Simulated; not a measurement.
# F6Cs2HfCr, a composed functional: a self-consistent calculation at fixed positions

Program: an electronic-structure code (development build), plane waves with its own PAW datasets. The cell is a slab in vacuum. It was generated, and needn't be a real material.

## Input

Lengths are in Å, energies in eV and positions fractional. Keys for the starting density, mixing and convergence are left out.

```yaml
crystal:
  lattice:
    - [6.133988, 0.0, 0.0]
    - [-0.048779, 6.276817, 0.0]
    - [0.0, 0.0, 16.588843]
  atoms:
    - { symbol: F, position: [0.894152, 0.111156, 0.05839] }
    - { symbol: F, position: [0.618495, 0.395952, 0.20658] }
    - { symbol: F, position: [0.390887, 0.617333, 0.09058] }
    - { symbol: F, position: [0.176054, 0.825472, 0.201169] }
    - { symbol: F, position: [0.626563, 0.821144, 0.204414] }
    - { symbol: F, position: [0.184367, 0.384606, 0.202671] }
    - { symbol: Cs, position: [0.388228, 0.118296, 0.072108] }
    - { symbol: Cs, position: [0.89246, 0.609388, 0.072772] }
    - { symbol: Hf, position: [0.909902, 0.107944, 0.199324] }
    - { symbol: Cr, position: [0.395192, 0.602288, 0.203886] }
kpoints:
  mp_grid: { grid: [3, 3, 1], shift: [0.0, 0.5, 0.0] }
magnetization:
  spin_polarized: true
scf:
  occupations: { method: fermi_dirac, width: 0.014 }
hamiltonian:
  pseudopotentials: { kind: paw }
  xc: { exchange: { rpw86: 0.89, rpbe: 0.11 }, correlation: pbe }
basis:
  ecutwfc: 420
```

## Result

- Free energy: -35519.8618 eV per cell, -3551.9862 eV per atom (its zero depends on the PAW datasets)
- Energy extrapolated to zero smearing: -35519.8592 eV per cell
- Valence electrons: 100
- k-points at the start of the run: 5
- Spin: collinear
- Total spin moment of the cell: about 6.0 μB

Electrons near each atom are the smooth valence density's integral over a sphere (radii in Å: F 0.96, Cs 1.40, Hf 1.40, Cr 1.40). The spheres may overlap, only waves up to 11 Å⁻¹ are summed, and the values aren't ionic charges. The spin moments are the program's own, from other spheres that don't overlap.

| Atom | Electrons | Spin moment, μB |
|---|---|---|
| F 1 | 6.65 | 0.06 |
| F 2 | 6.71 | 0.04 |
| F 3 | 6.73 | 0.06 |
| F 4 | 6.71 | 0.03 |
| F 5 | 6.69 | 0.03 |
| F 6 | 6.73 | 0.03 |
| Cs 7 | 6.68 | 0.02 |
| Cs 8 | 6.68 | 0.01 |
| Hf 9 | 23.59 | 0.69 |
| Cr 10 | 14.10 | 2.73 |

Long-wave Fourier components of the smooth valence density, as its integral over the cell times exp(-iG·r), in electrons:

| h k l | d, Å | Re | Im |
|---|---|---|---|
| 0 0 1 | 16.589 | 47.6 | -78.0 |
| 0 0 2 | 8.294 | -36.0 | -59.3 |
| 0 1 0 | 6.277 | 3.71 | -3.70 |
| 1 0 0 | 6.134 | 5.85 | 1.73 |
| 0 1 1 | 5.871 | -0.47 | -4.12 |
| 0 1 -1 | 5.871 | 4.52 | 0.61 |
| 1 0 1 | 5.753 | 3.85 | -3.44 |
| 1 0 -1 | 5.753 | 1.94 | 5.04 |
| 0 0 3 | 5.530 | -42.8 | 12.8 |
| 0 1 2 | 5.005 | -1.80 | -0.56 |
| 0 1 -2 | 5.005 | 0.61 | 2.49 |
| 1 0 2 | 4.932 | -1.89 | -3.13 |
| 1 0 -2 | 4.932 | -1.82 | 2.70 |
| 1 -1 0 | 4.404 | 11.7 | 33.6 |

This state isn't known to be the ground state.
